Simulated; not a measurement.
# Ru2Sn8Mg2, PBE: a self-consistent calculation at fixed positions

Program: an electronic-structure code (development build), plane waves with its own PAW datasets. The cell is strained, with displaced atoms. It was generated, and needn't be a real material.

## Input

Lengths are in Å, energies in eV and positions fractional. Keys for the starting density, mixing and convergence are left out.

```yaml
crystal:
  lattice:
    - [0.069732, 6.700876, 0.236346]
    - [6.712894, 0.069732, -0.024294]
    - [3.411442, 3.18947, -5.636832]
  atoms:
    - { symbol: Ru, position: [0.236626, 0.239608, 0.51544] }
    - { symbol: Ru, position: [0.747734, 0.74487, 0.512777] }
    - { symbol: Sn, position: [0.709495, 0.499264, 0.285339] }
    - { symbol: Sn, position: [0.506323, 0.996952, 0.29121] }
    - { symbol: Sn, position: [0.020076, 0.203145, 0.276016] }
    - { symbol: Sn, position: [0.22506, 0.704695, 0.269738] }
    - { symbol: Sn, position: [0.804893, 0.284798, 0.713372] }
    - { symbol: Sn, position: [0.986999, 0.789816, 0.727627] }
    - { symbol: Sn, position: [0.488204, 0.990117, 0.698628] }
    - { symbol: Sn, position: [0.305326, 0.487713, 0.728096] }
    - { symbol: Mg, position: [0.993014, 0.017907, 0.992947] }
    - { symbol: Mg, position: [0.510088, 0.522639, 0.997057] }
kpoints:
  mp_grid: { grid: [3, 3, 3], shift: [0.5, 0.5, 0.5] }
magnetization:
  spin_polarized: false
scf:
  occupations: { method: fermi_dirac }
  lower_state_search: "off"
hamiltonian:
  pseudopotentials: { kind: paw }
  xc: pbe
basis:
  ecutwfc: 420
```

## Result

- Free energy: -63800.2109 eV per cell, -5316.6842 eV per atom (its zero depends on the PAW datasets)
- Energy extrapolated to zero smearing: -63800.1568 eV per cell
- Valence electrons: 164
- k-points at the start of the run: 14
- Spin: not polarised

Electrons near each atom are the smooth valence density's integral over a sphere (radii in Å: Ru 1.40, Sn 1.40, Mg 1.40). The spheres may overlap, only waves up to 11 Å⁻¹ are summed, and the values aren't ionic charges.

| Atom | Electrons |
|---|---|
| Ru 1 | 15.21 |
| Ru 2 | 15.15 |
| Sn 3 | 12.30 |
| Sn 4 | 12.33 |
| Sn 5 | 12.32 |
| Sn 6 | 12.29 |
| Sn 7 | 12.33 |
| Sn 8 | 12.32 |
| Sn 9 | 12.37 |
| Sn 10 | 12.30 |
| Mg 11 | 9.05 |
| Mg 12 | 9.06 |

Long-wave Fourier components of the smooth valence density, as its integral over the cell times exp(-iG·r), in electrons:

| h k l | d, Å | Re | Im |
|---|---|---|---|
| 1 0 0 | 5.960 | -0.27 | -0.15 |
| 0 1 1 | 5.813 | -2.32 | 1.73 |
| 0 1 0 | 5.771 | 0.98 | 0.23 |
| 0 0 1 | 5.732 | -28.6 | 2.82 |
| 1 0 1 | 5.610 | 1.08 | 0.69 |
| 1 1 1 | 4.788 | 13.8 | 0.41 |
| 1 -1 0 | 4.688 | 14.3 | 4.27 |
| 1 1 0 | 3.757 | -1.68 | -6.57 |
| 1 -1 -1 | 3.730 | -1.38 | -1.74 |
| 1 1 2 | 3.598 | -6.73 | 1.41 |
| 1 -1 1 | 3.536 | -0.09 | 5.51 |
| 1 0 -1 | 3.422 | 2.66 | -1.92 |
| 0 2 1 | 3.356 | 13.2 | -4.87 |
| 2 0 1 | 3.344 | 9.99 | 2.03 |

This state isn't known to be the ground state.
